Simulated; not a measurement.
# Li6Au2, r2SCAN: a self-consistent calculation at fixed positions

Program: an electronic-structure code (development build), plane waves with its own PAW datasets. The cell is a slab in vacuum. It was generated, and needn't be a real material.

## Input

Lengths are in Å, energies in eV and positions fractional. Keys for the starting density, mixing and convergence are left out.

```yaml
crystal:
  lattice:
    - [4.500277, 0.0, 0.0]
    - [2.262326, 3.871384, 0.0]
    - [0.0, 0.0, 20.125552]
  atoms:
    - { symbol: Li, position: [0.747949, 0.553925, 0.089469] }
    - { symbol: Li, position: [0.35476, 0.232366, 0.225801] }
    - { symbol: Li, position: [0.953976, 0.021226, 0.147483] }
    - { symbol: Li, position: [0.601422, 0.593943, 0.340643] }
    - { symbol: Li, position: [0.327342, 0.264341, 0.113217] }
    - { symbol: Li, position: [0.922522, 0.944591, 0.304194] }
    - { symbol: Au, position: [0.940758, 0.022882, 0.019633] }
    - { symbol: Au, position: [0.677227, 0.580647, 0.205298] }
kpoints:
  mp_grid: { grid: [5, 5, 1], shift: [0.0, 0.0, 0.0] }
magnetization:
  spin_polarized: false
scf:
  occupations: { method: fermi_dirac }
  lower_state_search: "off"
hamiltonian:
  pseudopotentials: { kind: paw }
  xc: r2scan
basis:
  ecutwfc: 500
```

## Result

- Free energy: -27557.5348 eV per cell, -3444.6918 eV per atom (its zero depends on the PAW datasets)
- Energy extrapolated to zero smearing: -27557.5014 eV per cell
- Valence electrons: 56
- k-points at the start of the run: 13
- Spin: not polarised

Electrons near each atom are the smooth valence density's integral over a sphere (radii in Å: Li 1.40, Au 1.40). The spheres may overlap, only waves up to 11 Å⁻¹ are summed, and the values aren't ionic charges.

| Atom | Electrons |
|---|---|
| Li 1 | 2.97 |
| Li 2 | 2.85 |
| Li 3 | 2.94 |
| Li 4 | 2.46 |
| Li 5 | 2.61 |
| Li 6 | 2.47 |
| Au 7 | 17.76 |
| Au 8 | 17.89 |

Long-wave Fourier components of the smooth valence density, as its integral over the cell times exp(-iG·r), in electrons:

| h k l | d, Å | Re | Im |
|---|---|---|---|
| 0 0 1 | 20.126 | 28.3 | -34.4 |
| 0 0 2 | 10.063 | -3.05 | -18.7 |
| 0 0 3 | 6.708 | 2.59 | 3.02 |
| 0 0 4 | 5.031 | 16.2 | 2.80 |
| 0 0 5 | 4.025 | 20.5 | -7.77 |
| 1 1 0 | 3.896 | 13.0 | -10.8 |
| 1 0 0 | 3.885 | 6.84 | 19.2 |
| 0 1 0 | 3.871 | 2.04 | 2.76 |
| 1 1 1 | 3.825 | -0.47 | -2.00 |
| 1 1 -1 | 3.825 | 24.0 | 0.55 |
| 1 0 1 | 3.815 | 25.1 | 12.4 |
| 1 0 -1 | 3.815 | -1.63 | 3.89 |
| 0 1 1 | 3.802 | 14.6 | 6.50 |
| 0 1 -1 | 3.802 | 5.54 | -11.3 |

This state isn't known to be the ground state.
